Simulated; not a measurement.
# F4W2, PBE with spin-orbit coupling: a self-consistent calculation at fixed positions

Program: an electronic-structure code (development build), plane waves with its own PAW datasets. The cell is a known structure type with other elements put in, at an estimated volume. It was generated, and needn't be a real material.

## Input

Lengths are in Å, energies in eV and positions fractional. Keys for the starting density, mixing and convergence are left out.

```yaml
crystal:
  lattice:
    - [4.996045, 0.0, 0.0]
    - [0.0, 4.996045, 0.0]
    - [0.0, 0.0, 3.365023]
  atoms:
    - { symbol: F, position: [0.305, 0.305, 0.0] }
    - { symbol: F, position: [0.195, 0.805, 0.5] }
    - { symbol: F, position: [0.695, 0.695, 0.0] }
    - { symbol: F, position: [0.805, 0.195, 0.5] }
    - { symbol: W, position: [0.0, 0.0, 0.0], spin: 1, spin_axis: [0.0, 0.0, 1.0] }
    - { symbol: W, position: [0.5, 0.5, 0.5], spin: -1, spin_axis: [0.0, 0.0, 1.0] }
kpoints:
  mp_grid: { grid: [4, 4, 5], shift: [0.0, 0.0, 0.5] }
magnetization:
  noncollinear: true
  spin_orbit: true
scf:
  occupations: { method: methfessel_paxton, width: 0.0344 }
hamiltonian:
  pseudopotentials: { kind: paw_fr }
  xc: pbe
basis:
  ecutwfc: 420
```

## Result

- Free energy: -24044.6444 eV per cell, -4007.4407 eV per atom (its zero depends on the PAW datasets)
- Energy extrapolated to zero smearing: -24044.6445 eV per cell
- Valence electrons: 56
- k-points at the start of the run: 18
- Spin: spinor wavefunctions
- Total spin moment of the cell: about (0.0, 0.0, 0.0) μB

Electrons near each atom are the smooth valence density's integral over a sphere (radii in Å: F 0.96, W 1.40). The spheres may overlap, only waves up to 11 Å⁻¹ are summed, and the values aren't ionic charges. The spin moments are the program's own, under a smooth weight round each atom that overlaps its neighbours', so an atom can show some of a neighbour's spin and they needn't add up to the total.

| Atom | Electrons | Spin moment (x, y, z), μB |
|---|---|---|
| F 1 | 6.74 | 0.00, 0.00, -0.05 |
| F 2 | 6.74 | 0.00, 0.00, 0.05 |
| F 3 | 6.74 | 0.00, 0.00, -0.05 |
| F 4 | 6.74 | 0.00, 0.00, 0.05 |
| W 5 | 12.31 | 0.00, 0.00, 1.34 |
| W 6 | 12.31 | 0.00, 0.00, -1.34 |

Long-wave Fourier components of the smooth valence density, as its integral over the cell times exp(-iG·r), in electrons:

| h k l | d, Å | Re | Im |
|---|---|---|---|
| 1 1 0 | 3.533 | 19.8 | 0.00 |
| 1 -1 0 | 3.533 | 19.8 | 0.00 |
| 0 1 1 | 2.791 | 6.54 | 0.00 |
| 0 1 -1 | 2.791 | 6.54 | 0.00 |
| 1 0 1 | 2.791 | 6.54 | 0.00 |
| 1 0 -1 | 2.791 | 6.54 | 0.00 |
| 0 2 0 | 2.498 | -3.12 | 0.00 |
| 2 0 0 | 2.498 | -3.12 | 0.00 |
| 1 1 1 | 2.437 | -16.6 | 0.00 |
| 1 1 -1 | 2.437 | -16.6 | 0.00 |
| 1 -1 1 | 2.437 | 16.6 | 0.00 |
| 1 -1 -1 | 2.437 | 16.6 | 0.00 |
| 1 2 0 | 2.234 | 10.7 | 0.00 |
| 1 -2 0 | 2.234 | -10.7 | 0.00 |

This state isn't known to be the ground state.
